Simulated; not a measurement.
# Sc2, HSE06: a self-consistent calculation at fixed positions

Program: an electronic-structure code (development build), plane waves with its own PAW datasets. The cell matches entry 9011704 of the Crystallography Open Database, at 1.024 times its volume per atom.

## Input

Lengths are in Å, energies in eV and positions fractional. Keys for the starting density, mixing and convergence are left out.

```yaml
crystal:
  lattice:
    - [1.667714, 2.88856, 0.0]
    - [-1.667714, 2.88856, 0.0]
    - [0.0, 0.0, 5.310394]
  atoms:
    - { symbol: Sc, position: [0.33333, 0.33334, 0.25] }
    - { symbol: Sc, position: [0.66666, 0.66667, 0.75] }
kpoints:
  mp_grid: { grid: [4, 4, 2], shift: [0, 0, 0] }
magnetization:
  spin_polarized: false
scf:
  occupations: { method: fermi_dirac }
hamiltonian:
  pseudopotentials: { kind: paw }
  xc: hse06
basis:
  ecutwfc: 420
```

## Result

The hybrid ran on the mesh above. Its free energy and density were then corrected to a 6×6×4 mesh, by adding the change that a PBE run showed between the two meshes.

- Free energy: -4271.9106 eV per cell, -2135.9553 eV per atom (its zero depends on the PAW datasets)
- Valence electrons: 22
- k-points at the start of the run: 8
- Spin: not polarised

Electrons near each atom are the smooth valence density's integral over a sphere (radii in Å: Sc 1.40). The spheres may overlap, only waves up to 11 Å⁻¹ are summed, and the values aren't ionic charges.

| Atom | Electrons |
|---|---|
| Sc 1 | 9.36 |
| Sc 2 | 9.36 |

Long-wave Fourier components of the smooth valence density, as its integral over the cell times exp(-iG·r), in electrons:

| h k l | d, Å | Re | Im |
|---|---|---|---|
| 0 1 0 | 2.889 | -5.98 | 0.00 |
| 1 0 0 | 2.889 | -5.98 | 0.00 |
| 1 1 0 | 2.889 | -5.98 | 0.00 |
| 0 0 2 | 2.655 | -11.0 | 0.00 |
| 0 1 1 | 2.538 | -9.19 | 0.00 |
| 0 1 -1 | 2.538 | 9.19 | 0.00 |
| 1 0 1 | 2.538 | -9.19 | 0.00 |
| 1 0 -1 | 2.538 | 9.19 | 0.00 |
| 1 1 1 | 2.538 | 9.19 | 0.00 |
| 1 1 -1 | 2.538 | -9.19 | 0.00 |
| 0 1 2 | 1.955 | 4.04 | 0.00 |
| 0 1 -2 | 1.955 | 4.04 | 0.00 |
| 1 0 2 | 1.955 | 4.04 | 0.00 |
| 1 0 -2 | 1.955 | 4.04 | 0.00 |

This state isn't known to be the ground state.
